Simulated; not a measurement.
# RuO3Tl, PBEsol +U with spin-orbit coupling: a self-consistent calculation at fixed positions

Program: an electronic-structure code (development build), plane waves with its own PAW datasets. The cell is a known structure type with other elements put in, at an estimated volume, with no exact symmetry. It was generated, and needn't be a real material.

## Input

Lengths are in Å, energies in eV and positions fractional. Keys for the starting density, mixing and convergence are left out.

```yaml
crystal:
  lattice:
    - [3.88386951, 0.0, 0.0]
    - [0.0, 3.88386951, 0.0]
    - [0.0, 0.0, 3.88386951]
  atoms:
    - { symbol: Ru, position: [0.99961728, 0.004037812, 0.013558499] }
    - { symbol: O, position: [0.487237455, 0.980451681, 0.994186155] }
    - { symbol: O, position: [0.003968103, 0.521917584, 0.001104353] }
    - { symbol: O, position: [0.972365287, 0.991920697, 0.490381682] }
    - { symbol: Tl, position: [0.504872084, 0.524118014, 0.521591686] }
kpoints:
  mp_grid: { grid: [5, 5, 5], shift: [0.5, 0.5, 0.5] }
magnetization:
  noncollinear: true
  spin_orbit: true
scf:
  occupations: { method: fermi_dirac, width: 0.0837 }
hamiltonian:
  pseudopotentials: { kind: paw_fr }
  xc: pbesol
  hubbard:
    projectors: all-electron-ortho-atomic
    sites: [{ species: Ru, l: d, u_eff: 3.25 }]
basis:
  ecutwfc: 420
```

## Result

- Free energy: -18824.0673 eV per cell, -3764.8135 eV per atom (its zero depends on the PAW datasets)
- Energy extrapolated to zero smearing: -18824.0376 eV per cell
- Valence electrons: 47
- k-points at the start of the run: 63
- Spin: spinor wavefunctions, with every site's spin moment under 0.01 μB

Electrons near each atom are the smooth valence density's integral over a sphere (radii in Å: Ru 1.40, O 0.95, Tl 1.40). The spheres may overlap, only waves up to 11 Å⁻¹ are summed, and the values aren't ionic charges.

| Atom | Electrons |
|---|---|
| Ru 1 | 16.14 |
| O 2 | 5.67 |
| O 3 | 5.67 |
| O 4 | 5.68 |
| Tl 5 | 11.18 |

Eigenvalues of the Hubbard occupation matrices (spin and orbital together):

- Ru 1 4d: 0.40 0.40 0.40 0.40 0.72 0.72 0.81 0.81 0.83 0.83

Long-wave Fourier components of the smooth valence density, as its integral over the cell times exp(-iG·r), in electrons:

| h k l | d, Å | Re | Im |
|---|---|---|---|
| 0 0 1 | 3.884 | 7.83 | 0.03 |
| 0 1 0 | 3.884 | 7.87 | 2.56 |
| 1 0 0 | 3.884 | 7.71 | 0.62 |
| 0 1 1 | 2.746 | 10.5 | -1.92 |
| 0 1 -1 | 2.746 | 10.8 | 1.38 |
| 1 0 1 | 2.746 | 10.8 | -3.34 |
| 1 0 -1 | 2.746 | 10.8 | 0.69 |
| 1 1 0 | 2.746 | 10.7 | -0.56 |
| 1 -1 0 | 2.746 | 10.7 | 1.20 |
| 1 1 1 | 2.242 | -7.66 | -0.49 |
| 1 1 -1 | 2.242 | -8.00 | 0.06 |
| 1 -1 1 | 2.242 | -8.06 | -1.33 |
| 1 -1 -1 | 2.242 | -7.97 | -0.77 |
| 0 0 2 | 1.942 | 17.4 | -1.37 |

A later search on this cell and these settings reached a lower state, so the state above isn't the ground state.
